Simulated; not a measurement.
# Cl8Cu2Rb4, r2SCAN: a self-consistent calculation at fixed positions

Program: an electronic-structure code (development build), plane waves with its own PAW datasets. The cell is a slab in vacuum. It was generated, and needn't be a real material.

## Input

Lengths are in Å, energies in eV and positions fractional. Keys for the starting density, mixing and convergence are left out.

```yaml
crystal:
  lattice:
    - [8.547093, 0.0, 0.0]
    - [0.016738, 7.173055, 0.0]
    - [0.0, 0.0, 17.748696]
  atoms:
    - { symbol: Cl, position: [0.215439, 0.019962, 0.080383] }
    - { symbol: Cl, position: [0.564593, 0.489434, 0.151555] }
    - { symbol: Cl, position: [0.383372, 0.997341, 0.3426] }
    - { symbol: Cl, position: [0.042338, 0.499864, 0.261172] }
    - { symbol: Cl, position: [0.887311, 0.760534, 0.111198] }
    - { symbol: Cl, position: [0.886239, 0.268266, 0.126491] }
    - { symbol: Cl, position: [0.7024, 0.221179, 0.306423] }
    - { symbol: Cl, position: [0.711352, 0.728149, 0.298789] }
    - { symbol: Cu, position: [0.969439, 0.007801, 0.026318] }
    - { symbol: Cu, position: [0.807927, 0.489898, 0.21183] }
    - { symbol: Rb, position: [0.556092, 0.98476, 0.159885] }
    - { symbol: Rb, position: [0.212992, 0.503239, 0.0734] }
    - { symbol: Rb, position: [0.01595, 0.010339, 0.265789] }
    - { symbol: Rb, position: [0.382427, 0.515527, 0.347091] }
kpoints:
  mp_grid: { grid: [2, 3, 1], shift: [0.5, 0.5, 0.0] }
magnetization:
  spin_polarized: false
scf:
  occupations: { method: fermi_dirac, width: 0.0806 }
  lower_state_search: "off"
hamiltonian:
  pseudopotentials: { kind: paw }
  xc: r2scan
basis:
  ecutwfc: 500
```

## Result

- Free energy: -35060.9666 eV per cell, -2504.3548 eV per atom (its zero depends on the PAW datasets)
- Energy extrapolated to zero smearing: -35060.8653 eV per cell
- Valence electrons: 130
- k-points at the start of the run: 3
- Spin: not polarised

Electrons near each atom are the smooth valence density's integral over a sphere (radii in Å: Cl 1.28, Cu 1.40, Rb 1.40). The spheres may overlap, only waves up to 11 Å⁻¹ are summed, and the values aren't ionic charges.

| Atom | Electrons |
|---|---|
| Cl 1 | 6.22 |
| Cl 2 | 6.21 |
| Cl 3 | 6.13 |
| Cl 4 | 6.24 |
| Cl 5 | 6.21 |
| Cl 6 | 6.22 |
| Cl 7 | 6.13 |
| Cl 8 | 6.15 |
| Cu 9 | 18.10 |
| Cu 10 | 18.46 |
| Rb 11 | 7.45 |
| Rb 12 | 7.44 |
| Rb 13 | 7.46 |
| Rb 14 | 7.44 |

Long-wave Fourier components of the smooth valence density, as its integral over the cell times exp(-iG·r), in electrons:

| h k l | d, Å | Re | Im |
|---|---|---|---|
| 0 0 1 | 17.749 | 40.8 | -92.6 |
| 0 0 2 | 8.874 | -25.3 | -28.7 |
| 1 0 0 | 8.547 | 23.9 | 20.8 |
| 1 0 1 | 7.701 | 49.4 | -2.44 |
| 1 0 -1 | 7.701 | 5.39 | 13.9 |
| 0 1 0 | 7.173 | 0.29 | -1.95 |
| 0 1 1 | 6.651 | 11.0 | 11.7 |
| 0 1 -1 | 6.651 | 13.9 | -14.1 |
| 1 0 2 | 6.156 | 23.1 | -41.2 |
| 1 0 -2 | 6.156 | -0.58 | -5.80 |
| 0 0 3 | 5.916 | 11.6 | -3.97 |
| 0 1 2 | 5.579 | 27.3 | 3.00 |
| 0 1 -2 | 5.579 | 29.9 | -1.64 |
| 1 1 0 | 5.501 | 11.7 | -12.7 |

This state isn't known to be the ground state.
